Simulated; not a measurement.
# Fe2C2O6, r2SCAN: a self-consistent calculation at fixed positions

Program: an electronic-structure code (development build), plane waves with its own PAW datasets. The cell matches entry 9015324 of the Crystallography Open Database, at 1.007 times its volume per atom.

## Input

Lengths are in Å, energies in eV and positions fractional. Keys for the starting density, mixing and convergence are left out.

```yaml
crystal:
  lattice:
    - [2.3371995, 1.34938193, 5.06727301]
    - [-2.3371995, 1.34938193, 5.06727301]
    - [0.0, -2.69876386, 5.06727301]
  atoms:
    - { symbol: Fe, position: [0.0, 0.0, 0.0] }
    - { symbol: Fe, position: [0.5, 0.5, 0.5] }
    - { symbol: C, position: [0.25, 0.25, 0.25] }
    - { symbol: C, position: [0.75, 0.75, 0.75] }
    - { symbol: O, position: [0.523, 0.977, 0.25] }
    - { symbol: O, position: [0.25, 0.523, 0.977] }
    - { symbol: O, position: [0.977, 0.25, 0.523] }
    - { symbol: O, position: [0.477, 0.023, 0.75] }
    - { symbol: O, position: [0.75, 0.477, 0.023] }
    - { symbol: O, position: [0.023, 0.75, 0.477] }
kpoints:
  mp_grid: { grid: [5, 5, 5], shift: [0.5, 0.5, 0.5] }
magnetization:
  spin_polarized: false
scf:
  occupations: { method: fermi_dirac }
  lower_state_search: "off"
hamiltonian:
  pseudopotentials: { kind: paw }
  xc: r2scan
basis:
  ecutwfc: 500
```

## Result

- Free energy: -12882.2976 eV per cell, -1288.2298 eV per atom (its zero depends on the PAW datasets)
- Energy extrapolated to zero smearing: -12882.2973 eV per cell
- Valence electrons: 76
- k-points at the start of the run: 19
- Spin: not polarised

Electrons near each atom are the smooth valence density's integral over a sphere (radii in Å: Fe 1.40, C 1.06, O 0.95). The spheres may overlap, only waves up to 11 Å⁻¹ are summed, and the values aren't ionic charges.

| Atom | Electrons |
|---|---|
| Fe 1 | 15.43 |
| Fe 2 | 15.43 |
| C 3 | 6.05 |
| C 4 | 6.05 |
| O 5 | 6.00 |
| O 6 | 6.00 |
| O 7 | 6.00 |
| O 8 | 6.00 |
| O 9 | 6.00 |
| O 10 | 6.00 |

Long-wave Fourier components of the smooth valence density, as its integral over the cell times exp(-iG·r), in electrons:

| h k l | d, Å | Re | Im |
|---|---|---|---|
| 0 1 1 | 3.573 | 13.1 | 0.00 |
| 1 0 1 | 3.573 | 13.1 | 0.00 |
| 1 1 0 | 3.573 | 13.1 | 0.00 |
| 1 1 2 | 2.771 | 31.3 | 0.00 |
| 2 1 1 | 2.771 | 31.3 | 0.00 |
| 1 2 1 | 2.771 | 31.3 | 0.00 |
| 2 2 2 | 2.534 | -6.33 | 0.00 |
| 0 1 -1 | 2.337 | 13.0 | 0.00 |
| 1 0 -1 | 2.337 | 13.0 | 0.00 |
| 1 -1 0 | 2.337 | 13.0 | 0.00 |
| 0 1 2 | 2.122 | -14.8 | 0.00 |
| 1 0 2 | 2.122 | 14.8 | 0.00 |
| 1 2 0 | 2.122 | -14.8 | 0.00 |
| 2 1 0 | 2.122 | 14.8 | 0.00 |

This state isn't known to be the ground state.
